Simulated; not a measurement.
# Mo, r2SCAN with spin-orbit coupling: a self-consistent calculation at fixed positions

Program: an electronic-structure code (development build), plane waves with its own PAW datasets. The cell is a known structure type with other elements put in, at an estimated volume. It was generated, and needn't be a real material.

## Input

Lengths are in Å, energies in eV and positions fractional. Keys for the starting density, mixing and convergence are left out.

```yaml
crystal:
  lattice:
    - [-1.703346, 1.703346, 1.40245]
    - [1.703346, -1.703346, 1.40245]
    - [1.703346, 1.703346, -1.40245]
  atoms:
    - { symbol: Mo, position: [0.0, 0.0, 0.0] }
kpoints:
  mp_grid: { grid: [8, 8, 7], shift: [0.0, 0.0, 0.0] }
magnetization:
  noncollinear: true
  spin_orbit: true
scf:
  occupations: { method: fermi_dirac }
hamiltonian:
  pseudopotentials: { kind: paw_fr }
  xc: r2scan
basis:
  ecutwfc: 500
```

## Result

- Free energy: -4961.5431 eV per cell, -4961.5431 eV per atom (its zero depends on the PAW datasets)
- Energy extrapolated to zero smearing: -4961.5270 eV per cell
- Valence electrons: 14
- k-points at the start of the run: 129
- Spin: spinor wavefunctions, with every site's spin moment under 0.01 μB

Electrons near each atom are the smooth valence density's integral over a sphere (radii in Å: Mo 1.40). The spheres may overlap, only waves up to 11 Å⁻¹ are summed, and the values aren't ionic charges.

| Atom | Electrons |
|---|---|
| Mo 1 | 12.77 |

Long-wave Fourier components of the smooth valence density, as its integral over the cell times exp(-iG·r), in electrons:

| h k l | d, Å | Re | Im |
|---|---|---|---|
| 0 0 1 | 2.409 | 5.86 | 0.00 |
| 1 -1 0 | 2.409 | 5.85 | 0.00 |
| 1 0 -1 | 2.165 | 4.92 | 0.00 |
| 0 1 0 | 2.165 | 4.92 | 0.00 |
| 0 1 -1 | 2.165 | 4.92 | 0.00 |
| 1 0 0 | 2.165 | 4.92 | 0.00 |
| 1 -1 -1 | 1.703 | 3.08 | 0.00 |
| 1 -1 1 | 1.703 | 3.08 | 0.00 |
| 1 1 -1 | 1.402 | 1.75 | 0.00 |
| 1 0 -2 | 1.339 | 1.52 | 0.00 |
| 1 -2 0 | 1.339 | 1.53 | 0.00 |
| 2 -1 -1 | 1.339 | 1.53 | 0.00 |
| 0 1 1 | 1.339 | 1.53 | 0.00 |
| 0 1 -2 | 1.339 | 1.52 | 0.00 |

This state isn't known to be the ground state.
